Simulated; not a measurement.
# Am2P2, PBE: a self-consistent calculation at fixed positions

Program: an electronic-structure code (development build), plane waves with its own PAW datasets. The cell matches entry 1008974 of the Crystallography Open Database, at 1.009 times its volume per atom.

## Input

Lengths are in Å, energies in eV and positions fractional. Keys for the starting density, mixing and convergence are left out.

```yaml
crystal:
  lattice:
    - [0.0, 2.86398369, 2.86398369]
    - [2.86398369, 0.0, 2.86398369]
    - [5.72796737, 5.72796737, 0.0]
  atoms:
    - { symbol: Am, position: [0.0, 0.0, 0.0] }
    - { symbol: Am, position: [0.0, 0.0, 0.5] }
    - { symbol: P, position: [0.5, 0.5, 0.25] }
    - { symbol: P, position: [0.5, 0.5, 0.75] }
kpoints:
  mp_grid: { grid: [5, 5, 3], shift: [0.5, 0.5, 0.5] }
magnetization:
  spin_polarized: true
scf:
  occupations: { method: fermi_dirac }
hamiltonian:
  pseudopotentials: { kind: paw }
  xc: pbe
basis:
  ecutwfc: 420
```

## Result

- Free energy: -32746.5179 eV per cell, -8186.6295 eV per atom (its zero depends on the PAW datasets)
- Energy extrapolated to zero smearing: -32746.4178 eV per cell
- Valence electrons: 44
- k-points at the start of the run: 24
- Spin: collinear
- Total spin moment of the cell: about 12.0 μB

Electrons near each atom are the smooth valence density's integral over a sphere (radii in Å: Am 1.40, P 1.39). The spheres may overlap, only waves up to 11 Å⁻¹ are summed, and the values aren't ionic charges. The spin moments are the program's own, from other spheres that don't overlap.

| Atom | Electrons | Spin moment, μB |
|---|---|---|
| Am 1 | 14.36 | 5.82 |
| Am 2 | 14.36 | 5.82 |
| P 3 | 4.64 | -0.24 |
| P 4 | 4.64 | -0.24 |

Long-wave Fourier components of the smooth valence density, as the integral over the cell of the density times exp(-iG·r), in electrons:

| h k l | d, Å | Re | Im |
|---|---|---|---|
| 1 0 0 | 3.307 | 14.6 | 0.00 |
| 0 1 0 | 3.307 | 14.6 | 0.00 |
| 1 1 2 | 3.307 | 14.6 | 0.00 |
| 0 0 2 | 3.307 | 14.6 | 0.00 |
| 1 0 2 | 2.864 | 19.6 | 0.00 |
| 0 1 2 | 2.864 | 19.6 | 0.00 |
| 1 1 0 | 2.864 | 19.6 | 0.00 |
| 1 -1 0 | 2.025 | 10.2 | 0.00 |
| 2 1 2 | 2.025 | 10.2 | 0.00 |
| 1 2 2 | 2.025 | 10.2 | 0.00 |
| 0 1 -2 | 2.025 | 10.2 | 0.00 |
| 1 0 -2 | 2.025 | 10.2 | 0.00 |
| 1 1 4 | 2.025 | 10.2 | 0.00 |
| 2 0 2 | 1.727 | 6.72 | 0.00 |

This state isn't known to be the ground state. An open f shell has many self-consistent states, and a run often ends in a higher one.
